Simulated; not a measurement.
# AuCl, PBE: a self-consistent calculation at fixed positions

Program: an electronic-structure code (development build), plane waves with its own PAW datasets. The cell is a known structure type with other elements put in, then strained and with its atoms displaced. It was generated, and needn't be a real material.

## Input

Lengths are in Å, energies in eV and positions fractional. Keys for the starting density, mixing and convergence are left out.

```yaml
crystal:
  lattice:
    - [3.696703, 0.056449, -0.025266]
    - [0.056449, 3.614764, 0.002262]
    - [-0.025266, 0.002262, 3.727986]
  atoms:
    - { symbol: Au, position: [0.968696, 0.9801, 0.986616] }
    - { symbol: Cl, position: [0.47262, 0.484191, 0.601479] }
kpoints:
  mp_grid: { grid: [5, 5, 5], shift: [0.5, 0.0, 0.0] }
magnetization:
  spin_polarized: false
scf:
  occupations: { method: fermi_dirac }
  lower_state_search: "off"
hamiltonian:
  pseudopotentials: { kind: paw }
  xc: pbe
basis:
  ecutwfc: 420
```

## Result

- Free energy: -14227.9581 eV per cell, -7113.9791 eV per atom (its zero depends on the PAW datasets)
- Energy extrapolated to zero smearing: -14227.9507 eV per cell
- Valence electrons: 26
- k-points at the start of the run: 63
- Spin: not polarised

Electrons near each atom are the smooth valence density's integral over a sphere (radii in Å: Au 1.40, Cl 1.28). The spheres may overlap, only waves up to 11 Å⁻¹ are summed, and the values aren't ionic charges.

| Atom | Electrons |
|---|---|
| Au 1 | 17.45 |
| Cl 2 | 6.05 |

Long-wave Fourier components of the smooth valence density, as the integral over the cell of the density times exp(-iG·r), in electrons:

| h k l | d, Å | Re | Im |
|---|---|---|---|
| 0 0 1 | 3.728 | 10.1 | 3.82 |
| 1 0 0 | 3.695 | 9.00 | 1.91 |
| 0 1 0 | 3.614 | 9.02 | 1.25 |
| 1 0 -1 | 2.642 | 12.3 | 3.19 |
| 1 1 0 | 2.624 | 12.5 | 4.01 |
| 1 0 1 | 2.607 | 12.3 | 1.63 |
| 0 1 1 | 2.597 | 12.3 | 0.74 |
| 0 1 -1 | 2.593 | 12.2 | 2.22 |
| 1 -1 0 | 2.545 | 12.6 | 0.91 |
| 1 1 -1 | 2.155 | 6.80 | 0.55 |
| 1 1 1 | 2.137 | 5.77 | 3.76 |
| 1 -1 -1 | 2.112 | 6.62 | -1.15 |
| 1 -1 1 | 2.091 | 6.31 | 2.04 |
| 0 0 2 | 1.864 | 6.53 | 0.07 |

This state isn't known to be the ground state.
